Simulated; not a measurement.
# SrIr4Ge3Bi2Mg2Ba, BLYP: a self-consistent calculation at fixed positions

Program: an electronic-structure code (development build), plane waves with its own PAW datasets. The cell is a stack of two films. It was generated, and needn't be a real material.

## Input

Lengths are in Å, energies in eV and positions fractional. Keys for the starting density, mixing and convergence are left out.

```yaml
crystal:
  lattice:
    - [4.789438, -0.008876, 0.002975]
    - [-0.01585, 8.518778, -0.018259]
    - [0.005672, -0.019496, 9.145739]
  atoms:
    - { symbol: Sr, position: [0.589402, 0.163036, 0.109409] }
    - { symbol: Ir, position: [0.101391, 0.457348, 0.108475] }
    - { symbol: Ir, position: [0.556461, 0.462592, 0.35063] }
    - { symbol: Ir, position: [0.178582, 0.819842, 0.147446] }
    - { symbol: Ir, position: [0.602775, 0.833836, 0.387743] }
    - { symbol: Ge, position: [0.571166, 0.624741, 0.141003] }
    - { symbol: Ge, position: [0.143115, 0.303318, 0.372001] }
    - { symbol: Ge, position: [0.140055, 0.982094, 0.353143] }
    - { symbol: Bi, position: [0.95245, 0.645906, 0.928227] }
    - { symbol: Bi, position: [0.992203, 0.076615, 0.597567] }
    - { symbol: Mg, position: [0.041885, 0.996153, 0.917388] }
    - { symbol: Mg, position: [0.002646, 0.718338, 0.60227] }
    - { symbol: Ba, position: [0.464234, 0.387749, 0.746897] }
kpoints:
  mp_grid: { grid: [4, 2, 2], shift: [0.5, 0.5, 0.0] }
magnetization:
  spin_polarized: false
scf:
  occupations: { method: fermi_dirac }
  lower_state_search: "off"
hamiltonian:
  pseudopotentials: { kind: paw }
  xc: blyp
basis:
  ecutwfc: 420
```

## Result

- Free energy: -98985.3722 eV per cell, -7614.2594 eV per atom (its zero depends on the PAW datasets)
- Energy extrapolated to zero smearing: -98985.2084 eV per cell
- Valence electrons: 180
- k-points at the start of the run: 8
- Spin: not polarised

Electrons near each atom are the smooth valence density's integral over a sphere (radii in Å: Sr 1.40, Ir 1.40, Ge 1.40, Bi 1.40, Mg 1.40, Ba 1.40). The spheres may overlap, only waves up to 11 Å⁻¹ are summed, and the values aren't ionic charges.

| Atom | Electrons |
|---|---|
| Sr 1 | 8.00 |
| Ir 2 | 15.94 |
| Ir 3 | 15.82 |
| Ir 4 | 15.98 |
| Ir 5 | 15.64 |
| Ge 6 | 13.14 |
| Ge 7 | 12.92 |
| Ge 8 | 13.25 |
| Bi 9 | 13.21 |
| Bi 10 | 12.98 |
| Mg 11 | 8.93 |
| Mg 12 | 8.76 |
| Ba 13 | 7.34 |

Long-wave Fourier components of the smooth valence density, as its integral over the cell times exp(-iG·r), in electrons:

| h k l | d, Å | Re | Im |
|---|---|---|---|
| 0 0 1 | 9.146 | 0.04 | -49.5 |
| 0 1 0 | 8.519 | -7.11 | 19.5 |
| 0 1 -1 | 6.247 | -25.9 | 3.12 |
| 0 1 1 | 6.220 | -11.1 | 21.2 |
| 1 0 0 | 4.789 | 24.2 | -16.9 |
| 0 0 2 | 4.573 | 3.99 | 2.03 |
| 0 2 0 | 4.259 | 12.1 | 10.2 |
| 1 0 1 | 4.245 | -4.63 | 16.0 |
| 1 0 -1 | 4.241 | 19.9 | -23.7 |
| 1 -1 0 | 4.181 | 29.6 | -10.3 |
| 1 1 0 | 4.168 | 13.6 | -5.78 |
| 0 1 -2 | 4.036 | -1.22 | -2.40 |
| 0 1 2 | 4.022 | 14.5 | 13.0 |
| 0 2 -1 | 3.868 | -18.9 | -13.7 |

This state isn't known to be the ground state.
